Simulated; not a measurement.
# Tl2Cl4Ga2, ωPBEh: a self-consistent calculation at fixed positions

Program: an electronic-structure code (development build), plane waves with its own PAW datasets. The cell is a known structure type with other elements put in, then strained and with its atoms displaced. It was generated, and needn't be a real material.

## Input

Lengths are in Å, energies in eV and positions fractional. Keys for the starting density, mixing and convergence are left out.

```yaml
crystal:
  lattice:
    - [3.74661, 0.01148, 0.040681]
    - [-1.863363, 3.298676, -0.055944]
    - [0.159201, -0.160886, 14.567305]
  atoms:
    - { symbol: Tl, position: [0.277408, 0.659449, 0.485226] }
    - { symbol: Cl, position: [0.108175, 0.955313, 0.335562] }
    - { symbol: Cl, position: [0.028848, 0.996557, 0.640699] }
    - { symbol: Cl, position: [0.263656, 0.594316, 0.168255] }
    - { symbol: Cl, position: [0.326015, 0.709062, 0.829551] }
    - { symbol: Tl, position: [0.930012, 0.958543, 0.010744] }
    - { symbol: Ga, position: [0.616876, 0.303172, 0.268293] }
    - { symbol: Ga, position: [0.696747, 0.290927, 0.741694] }
kpoints:
  mp_grid: { grid: [3, 3, 1], shift: [0, 0, 0] }
magnetization:
  spin_polarized: false
scf:
  occupations: { method: gaussian, width: 0.135 }
hamiltonian:
  pseudopotentials: { kind: paw }
  xc: wpbeh
basis:
  ecutwfc: 420
```

## Result

The hybrid ran on the mesh above. Its free energy and density were then corrected to a 6×5×2 mesh, by adding the change that a PBE run showed between the two meshes.

- Free energy: -34763.2080 eV per cell, -4345.4010 eV per atom (its zero depends on the PAW datasets)
- Valence electrons: 80
- k-points at the start of the run: 5
- Spin: not polarised

Electrons near each atom are the smooth valence density's integral over a sphere (radii in Å: Tl 1.40, Cl 1.28, Ga 1.40). The spheres may overlap, only waves up to 11 Å⁻¹ are summed, and the values aren't ionic charges.

| Atom | Electrons |
|---|---|
| Tl 1 | 11.24 |
| Cl 2 | 6.57 |
| Cl 3 | 6.27 |
| Cl 4 | 6.28 |
| Cl 5 | 6.30 |
| Tl 6 | 11.15 |
| Ga 7 | 12.45 |
| Ga 8 | 11.96 |

Long-wave Fourier components of the smooth valence density, as its integral over the cell times exp(-iG·r), in electrons:

| h k l | d, Å | Re | Im |
|---|---|---|---|
| 0 0 1 | 14.562 | -3.28 | -2.44 |
| 0 0 2 | 7.281 | -11.8 | 1.26 |
| 0 0 3 | 4.854 | 4.93 | -3.10 |
| 0 0 4 | 3.640 | 23.9 | -3.59 |
| 0 1 0 | 3.304 | 1.08 | -2.59 |
| 1 0 0 | 3.268 | 0.13 | 0.53 |
| 1 -1 0 | 3.250 | -8.42 | -5.51 |
| 0 1 -1 | 3.237 | 4.88 | -2.83 |
| 0 1 1 | 3.207 | 5.61 | 1.73 |
| 1 0 1 | 3.194 | -0.96 | 9.85 |
| 1 -1 1 | 3.192 | 3.53 | -1.34 |
| 1 0 -1 | 3.183 | 8.81 | 4.71 |
| 1 -1 -1 | 3.152 | 11.7 | 6.36 |
| 0 1 -2 | 3.034 | 9.75 | 22.1 |

This state isn't known to be the ground state.
